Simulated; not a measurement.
# TmH2, PBEsol: a self-consistent calculation at fixed positions

Program: an electronic-structure code (development build), plane waves with its own PAW datasets. The cell is a known structure type with other elements put in, at an estimated volume. It was generated, and needn't be a real material.

## Input

Lengths are in Å, energies in eV and positions fractional. Keys for the starting density, mixing and convergence are left out.

```yaml
crystal:
  lattice:
    - [0.0, 2.56924, 2.56924]
    - [2.56924, 0.0, 2.56924]
    - [2.56924, 2.56924, 0.0]
  atoms:
    - { symbol: Tm, position: [0.0, 0.0, 0.0] }
    - { symbol: H, position: [0.25, 0.25, 0.25] }
    - { symbol: H, position: [0.75, 0.75, 0.75] }
kpoints:
  mp_grid: { grid: [6, 6, 6], shift: [0.0, 0.0, 0.0] }
magnetization:
  spin_polarized: false
scf:
  occupations: { method: fermi_dirac }
  lower_state_search: "off"
hamiltonian:
  pseudopotentials: { kind: paw }
  xc: pbesol
basis:
  ecutwfc: 420
```

## Result

- Free energy: -12828.6152 eV per cell, -4276.2051 eV per atom (its zero depends on the PAW datasets)
- Energy extrapolated to zero smearing: -12828.4307 eV per cell
- Valence electrons: 25
- k-points at the start of the run: 16
- Spin: not polarised

Electrons near each atom are the smooth valence density's integral over a sphere (radii in Å: Tm 1.40, H 0.66). The spheres may overlap, only waves up to 11 Å⁻¹ are summed, and the values aren't ionic charges.

| Atom | Electrons |
|---|---|
| Tm 1 | 20.91 |
| H 2 | 0.67 |
| H 3 | 0.67 |

Long-wave Fourier components of the smooth valence density, as its integral over the cell times exp(-iG·r), in electrons:

| h k l | d, Å | Re | Im |
|---|---|---|---|
| 0 0 1 | 2.967 | 15.7 | 0.00 |
| 0 1 0 | 2.967 | 15.7 | 0.00 |
| 1 0 0 | 2.967 | 15.7 | 0.00 |
| 1 1 1 | 2.967 | 15.7 | 0.00 |
| 0 1 1 | 2.569 | 13.0 | 0.00 |
| 1 0 1 | 2.569 | 13.0 | 0.00 |
| 1 1 0 | 2.569 | 13.0 | 0.00 |
| 0 1 -1 | 1.817 | 11.3 | 0.00 |
| 1 0 -1 | 1.817 | 11.3 | 0.00 |
| 1 1 2 | 1.817 | 11.3 | 0.00 |
| 1 2 1 | 1.817 | 11.3 | 0.00 |
| 1 -1 0 | 1.817 | 11.3 | 0.00 |
| 2 1 1 | 1.817 | 11.3 | 0.00 |
| 1 2 2 | 1.549 | 8.54 | 0.00 |

This state isn't known to be the ground state.
